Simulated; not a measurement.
# Sn2O4ClEr, r2SCAN: a self-consistent calculation at fixed positions

Program: an electronic-structure code (development build), plane waves with its own PAW datasets. The cell is a known structure type with other elements put in, then strained and with its atoms displaced. It was generated, and needn't be a real material.

## Input

Lengths are in Å, energies in eV and positions fractional. Keys for the starting density, mixing and convergence are left out.

```yaml
crystal:
  lattice:
    - [3.859262, 0.018171, -0.058561]
    - [0.018171, 3.855025, -0.048728]
    - [-0.138703, -0.115412, 8.962]
  atoms:
    - { symbol: Sn, position: [0.528978, 0.489164, 0.711687] }
    - { symbol: Sn, position: [0.499419, 0.471826, 0.281877] }
    - { symbol: O, position: [0.495736, 0.970232, 0.846101] }
    - { symbol: O, position: [0.982966, 0.482154, 0.866859] }
    - { symbol: O, position: [0.501617, 0.985792, 0.170312] }
    - { symbol: O, position: [0.020581, 0.508203, 0.163936] }
    - { symbol: Cl, position: [0.927812, 0.02186, 0.506972] }
    - { symbol: Er, position: [0.009917, 0.991713, 0.999533] }
kpoints:
  mp_grid: { grid: [5, 5, 2], shift: [0.0, 0.0, 0.0] }
magnetization:
  spin_polarized: false
scf:
  occupations: { method: fermi_dirac, width: 0.0898 }
  lower_state_search: standard
hamiltonian:
  pseudopotentials: { kind: paw }
  xc: r2scan
total_charge: 2
basis:
  ecutwfc: 500
```

## Result

- Free energy: -27552.1168 eV per cell, -3444.0146 eV per atom (its zero depends on the PAW datasets)
- Energy extrapolated to zero smearing: -27551.9768 eV per cell
- Valence electrons: 79
- k-points at the start of the run: 26
- Spin: not polarised

Electrons near each atom are the smooth valence density's integral over a sphere (radii in Å: Sn 1.40, O 0.95, Cl 1.28, Er 1.40). The spheres may overlap, only waves up to 11 Å⁻¹ are summed, and the values aren't ionic charges.

| Atom | Electrons |
|---|---|
| Sn 1 | 11.71 |
| Sn 2 | 11.85 |
| O 3 | 5.54 |
| O 4 | 5.56 |
| O 5 | 5.58 |
| O 6 | 5.57 |
| Cl 7 | 5.97 |
| Er 8 | 19.73 |

Long-wave Fourier components of the smooth valence density, as its integral over the cell times exp(-iG·r), in electrons:

| h k l | d, Å | Re | Im |
|---|---|---|---|
| 0 0 1 | 8.957 | 21.6 | -0.74 |
| 0 0 2 | 4.478 | -3.98 | -0.01 |
| 1 0 0 | 3.858 | 1.73 | 2.50 |
| 0 1 0 | 3.854 | 2.20 | -1.01 |
| 1 0 -1 | 3.583 | 19.1 | -3.42 |
| 0 1 -1 | 3.573 | 15.5 | 1.99 |
| 0 1 1 | 3.508 | 14.1 | 2.76 |
| 1 0 1 | 3.505 | 14.0 | -3.13 |
| 0 0 3 | 2.986 | 3.78 | 5.07 |
| 1 0 -2 | 2.968 | 33.0 | -0.85 |
| 0 1 -2 | 2.958 | 29.8 | 1.20 |
| 0 1 2 | 2.885 | 30.2 | 1.72 |
| 1 0 2 | 2.880 | 32.1 | 0.05 |
| 1 1 0 | 2.739 | 14.5 | -0.12 |

This state isn't known to be the ground state.
